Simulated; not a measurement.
# Si2Ru2La, a composed functional: a self-consistent calculation at fixed positions

Program: an electronic-structure code (development build), plane waves with its own PAW datasets. The cell is a known structure type with other elements put in, at an estimated volume. It was generated, and needn't be a real material.

## Input

Lengths are in Å, energies in eV and positions fractional. Keys for the starting density, mixing and convergence are left out.

```yaml
crystal:
  lattice:
    - [0.0, 4.19260517, 0.0]
    - [4.19260517, 0.0, 0.0]
    - [2.09630209, 2.09630209, -4.92375798]
  atoms:
    - { symbol: Si, position: [0.3664, 0.3664, 0.2672] }
    - { symbol: Si, position: [0.6336, 0.6336, 0.7328] }
    - { symbol: Ru, position: [0.75, 0.25, 0.5] }
    - { symbol: Ru, position: [0.25, 0.75, 0.5] }
    - { symbol: La, position: [0.0, 0.0, 0.0] }
kpoints:
  mp_grid: { grid: [5, 5, 4], shift: [0.5, 0.5, 0.5] }
magnetization:
  spin_polarized: false
scf:
  occupations: { method: fermi_dirac }
  lower_state_search: "off"
hamiltonian:
  pseudopotentials: { kind: paw }
  xc: { exchange: { b88: 0.74, rpw86: 0.26 }, correlation: lda }
basis:
  ecutwfc: 420
```

## Result

- Free energy: -19563.6351 eV per cell, -3912.7270 eV per atom (its zero depends on the PAW datasets)
- Energy extrapolated to zero smearing: -19563.5956 eV per cell
- Valence electrons: 51
- k-points at the start of the run: 30
- Spin: not polarised

Electrons near each atom are the smooth valence density's integral over a sphere (radii in Å: Si 1.40, Ru 1.40, La 1.40). The spheres may overlap, only waves up to 11 Å⁻¹ are summed, and the values aren't ionic charges.

| Atom | Electrons |
|---|---|
| Si 1 | 3.96 |
| Si 2 | 3.96 |
| Ru 3 | 15.51 |
| Ru 4 | 15.51 |
| La 5 | 8.30 |

Long-wave Fourier components of the smooth valence density, as its integral over the cell times exp(-iG·r), in electrons:

| h k l | d, Å | Re | Im |
|---|---|---|---|
| 0 0 1 | 4.924 | -19.7 | 0.00 |
| 0 1 0 | 3.857 | 3.21 | 0.00 |
| 1 0 0 | 3.857 | 3.21 | 0.00 |
| 1 0 1 | 3.857 | 3.21 | 0.00 |
| 0 1 1 | 3.857 | 3.21 | 0.00 |
| 1 -1 0 | 2.965 | -13.1 | 0.00 |
| 1 1 1 | 2.965 | -13.1 | 0.00 |
| 0 1 2 | 2.585 | 4.14 | 0.00 |
| 0 1 -1 | 2.585 | 4.14 | 0.00 |
| 1 0 2 | 2.585 | 4.14 | 0.00 |
| 1 0 -1 | 2.585 | 4.14 | 0.00 |
| 1 -1 1 | 2.540 | 19.1 | 0.00 |
| 1 1 0 | 2.540 | 19.1 | 0.00 |
| 1 1 2 | 2.540 | 19.1 | 0.00 |

This state isn't known to be the ground state.
